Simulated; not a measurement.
# Cu4I2Cl2, PBE: a self-consistent calculation at fixed positions

Program: an electronic-structure code (development build), plane waves with its own PAW datasets. The cell is a known structure type with other elements put in, at an estimated volume. It was generated, and needn't be a real material.

## Input

Lengths are in Å, energies in eV and positions fractional. Keys for the starting density, mixing and convergence are left out.

```yaml
crystal:
  lattice:
    - [6.754951, 0.0, 0.0]
    - [0.0, 4.142575, 0.0]
    - [3.7e-05, 0.0, 6.984433]
  atoms:
    - { symbol: Cu, position: [0.53302, 0.0, 0.74363] }
    - { symbol: Cu, position: [0.99824, 0.5, 0.75634] }
    - { symbol: Cu, position: [0.53302, 0.0, 0.25638] }
    - { symbol: Cu, position: [0.99824, 0.5, 0.24366] }
    - { symbol: I, position: [0.17386, 0.0, 0.5] }
    - { symbol: I, position: [0.357, 0.5, 0.0] }
    - { symbol: Cl, position: [0.68091, 0.5, 0.5] }
    - { symbol: Cl, position: [0.85072, 0.0, 0.0] }
kpoints:
  mp_grid: { grid: [3, 4, 3], shift: [0.0, 0.5, 0.5] }
magnetization:
  spin_polarized: false
scf:
  occupations: { method: fermi_dirac }
  lower_state_search: "off"
hamiltonian:
  pseudopotentials: { kind: paw }
  xc: pbe
basis:
  ecutwfc: 420
```

## Result

- Free energy: -43685.0095 eV per cell, -5460.6262 eV per atom (its zero depends on the PAW datasets)
- Energy extrapolated to zero smearing: -43685.0057 eV per cell
- Valence electrons: 124
- k-points at the start of the run: 10
- Spin: not polarised

Electrons near each atom are the smooth valence density's integral over a sphere (radii in Å: Cu 1.40, I 1.40, Cl 1.28). The spheres may overlap, only waves up to 11 Å⁻¹ are summed, and the values aren't ionic charges.

| Atom | Electrons |
|---|---|
| Cu 1 | 18.00 |
| Cu 2 | 18.00 |
| Cu 3 | 18.00 |
| Cu 4 | 18.00 |
| I 5 | 15.00 |
| I 6 | 15.00 |
| Cl 7 | 6.11 |
| Cl 8 | 6.11 |

Long-wave Fourier components of the smooth valence density, as its integral over the cell times exp(-iG·r), in electrons:

| h k l | d, Å | Re | Im |
|---|---|---|---|
| 1 0 0 | 6.755 | -0.65 | -7.00 |
| 1 0 1 | 4.856 | -6.62 | 0.63 |
| 1 0 -1 | 4.856 | -6.62 | 0.63 |
| 0 1 1 | 3.563 | -16.9 | 0.00 |
| 0 1 -1 | 3.563 | -16.9 | 0.00 |
| 1 1 0 | 3.531 | -44.7 | 4.42 |
| 1 -1 0 | 3.531 | -44.7 | 4.42 |
| 0 0 2 | 3.492 | -30.5 | 0.00 |
| 2 0 0 | 3.377 | 45.8 | -9.14 |
| 1 1 1 | 3.151 | 2.32 | 23.7 |
| 1 -1 1 | 3.151 | 2.32 | 23.7 |
| 1 1 -1 | 3.151 | 2.32 | 23.7 |
| 1 -1 -1 | 3.151 | 2.32 | 23.7 |
| 1 0 2 | 3.102 | -1.68 | -17.4 |

This state isn't known to be the ground state.
